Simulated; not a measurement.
# Hg2P2B8Li2, r2SCAN: a self-consistent calculation at fixed positions

Program: an electronic-structure code (development build), plane waves with its own PAW datasets. The cell is a known structure type with other elements put in, at an estimated volume. It was generated, and needn't be a real material.

## Input

Lengths are in Å, energies in eV and positions fractional. Keys for the starting density, mixing and convergence are left out.

```yaml
crystal:
  lattice:
    - [4.472489, 0.0, 0.0]
    - [0.0, 4.472489, 0.0]
    - [0.0, 0.0, 7.837222]
  atoms:
    - { symbol: Hg, position: [0.5, 0.0, 0.16122] }
    - { symbol: Hg, position: [0.0, 0.5, 0.83878] }
    - { symbol: P, position: [0.0, 0.5, 0.2596] }
    - { symbol: P, position: [0.5, 0.0, 0.7404] }
    - { symbol: B, position: [0.1845, 0.3155, 0.1388] }
    - { symbol: B, position: [0.3155, 0.8155, 0.8612] }
    - { symbol: B, position: [0.8155, 0.6845, 0.1388] }
    - { symbol: B, position: [0.6845, 0.1845, 0.8612] }
    - { symbol: B, position: [0.196, 0.696, 0.3699] }
    - { symbol: B, position: [0.696, 0.804, 0.6301] }
    - { symbol: B, position: [0.804, 0.304, 0.3699] }
    - { symbol: B, position: [0.304, 0.196, 0.6301] }
    - { symbol: Li, position: [0.5, 0.5, 0.5] }
    - { symbol: Li, position: [0.0, 0.0, 0.5] }
kpoints:
  mp_grid: { grid: [4, 4, 3], shift: [0.5, 0.5, 0.5] }
magnetization:
  spin_polarized: false
scf:
  occupations: { method: fermi_dirac, width: 0.0465 }
  lower_state_search: "off"
hamiltonian:
  pseudopotentials: { kind: paw }
  xc: r2scan
basis:
  ecutwfc: 500
```

## Result

- Free energy: -30794.9319 eV per cell, -2199.6380 eV per atom (its zero depends on the PAW datasets)
- Energy extrapolated to zero smearing: -30794.9172 eV per cell
- Valence electrons: 80
- k-points at the start of the run: 6
- Spin: not polarised

Electrons near each atom are the smooth valence density's integral over a sphere (radii in Å: Hg 1.40, P 1.39, B 1.15, Li 1.40). The spheres may overlap, only waves up to 11 Å⁻¹ are summed, and the values aren't ionic charges.

| Atom | Electrons |
|---|---|
| Hg 1 | 19.05 |
| Hg 2 | 19.05 |
| P 3 | 7.62 |
| P 4 | 7.62 |
| B 5 | 3.39 |
| B 6 | 3.39 |
| B 7 | 3.39 |
| B 8 | 3.39 |
| B 9 | 3.22 |
| B 10 | 3.22 |
| B 11 | 3.22 |
| B 12 | 3.22 |
| Li 13 | 3.94 |
| Li 14 | 3.94 |

Long-wave Fourier components of the smooth valence density, as its integral over the cell times exp(-iG·r), in electrons:

| h k l | d, Å | Re | Im |
|---|---|---|---|
| 0 0 1 | 7.837 | 13.0 | 0.00 |
| 0 0 2 | 3.919 | -16.1 | 0.00 |
| 0 1 1 | 3.885 | 0.00 | -15.5 |
| 0 1 -1 | 3.885 | 0.00 | 15.5 |
| 1 0 1 | 3.885 | 0.00 | 15.5 |
| 1 0 -1 | 3.885 | 0.00 | -15.5 |
| 1 1 0 | 3.163 | -27.9 | 0.00 |
| 1 -1 0 | 3.163 | -27.9 | 0.00 |
| 0 1 2 | 2.947 | 0.00 | -22.1 |
| 0 1 -2 | 2.947 | 0.00 | 22.1 |
| 1 0 2 | 2.947 | 0.00 | 22.1 |
| 1 0 -2 | 2.947 | 0.00 | -22.1 |
| 1 1 1 | 2.933 | -16.5 | 0.02 |
| 1 1 -1 | 2.933 | -16.5 | -0.02 |

This state isn't known to be the ground state.
